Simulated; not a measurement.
# CrCl2, a composed functional: a self-consistent calculation at fixed positions

Program: an electronic-structure code (development build), plane waves with its own PAW datasets. The cell is a known structure type with other elements put in, at an estimated volume. It was generated, and needn't be a real material.

## Input

Lengths are in Å, energies in eV and positions fractional. Keys for the starting density, mixing and convergence are left out.

```yaml
crystal:
  lattice:
    - [3.65160439, 0.0, 0.0]
    - [-1.82580219, 3.16238261, 0.0]
    - [-1.82580219, 1.05412417, 5.91381307]
  atoms:
    - { symbol: Cr, position: [0.0, 0.0, 0.0], spin: 3.0 }
    - { symbol: Cl, position: [0.58833, 0.41167, 0.765], spin: 0.0 }
    - { symbol: Cl, position: [0.41167, 0.58833, 0.235], spin: 0.0 }
kpoints:
  mp_grid: { grid: [6, 6, 3], shift: [0, 0, 0] }
magnetization:
  spin_polarized: true
scf:
  occupations: { method: fermi_dirac, width: 0.0111 }
hamiltonian:
  pseudopotentials: { kind: paw }
  xc:
    exchange: pbe
    correlation: pbe
    exx: { coeff: 0.254, omega: 0.157 }
basis:
  ecutwfc: 420
```

## Result

- Free energy: -5540.9290 eV per cell, -1846.9763 eV per atom (its zero depends on the PAW datasets)
- Energy extrapolated to zero smearing: -5540.9290 eV per cell
- Valence electrons: 28
- k-points at the start of the run: 34
- Spin: collinear
- Total spin moment of the cell: about 4.0 μB

Electrons near each atom are the smooth valence density's integral over a sphere (radii in Å: Cr 1.40, Cl 1.28). The spheres may overlap, only waves up to 11 Å⁻¹ are summed, and the values aren't ionic charges. The spin moments are the program's own, from other spheres that don't overlap.

| Atom | Electrons | Spin moment, μB |
|---|---|---|
| Cr 1 | 12.91 | 3.55 |
| Cl 2 | 6.29 | 0.02 |
| Cl 3 | 6.29 | 0.02 |

Long-wave Fourier components of the smooth valence density, as the integral over the cell of the density times exp(-iG·r), in electrons:

| h k l | d, Å | Re | Im |
|---|---|---|---|
| 0 0 1 | 5.914 | 13.4 | 0.00 |
| 0 1 0 | 3.113 | 3.26 | 0.00 |
| 1 0 0 | 3.113 | 3.26 | 0.00 |
| 1 -1 -1 | 3.113 | 3.25 | 0.00 |
| 1 0 -1 | 2.979 | 12.3 | 0.00 |
| 0 1 1 | 2.979 | 12.3 | 0.00 |
| 1 -1 0 | 2.979 | 12.4 | 0.00 |
| 0 0 2 | 2.957 | 2.57 | 0.00 |
| 0 1 -1 | 2.575 | 5.08 | 0.00 |
| 1 0 1 | 2.575 | 5.08 | 0.00 |
| 1 -1 -2 | 2.575 | 5.05 | 0.00 |
| 0 1 2 | 2.361 | 12.1 | 0.00 |
| 1 -1 1 | 2.361 | 12.3 | 0.00 |
| 1 0 -2 | 2.361 | 12.1 | 0.00 |

This state isn't known to be the ground state.
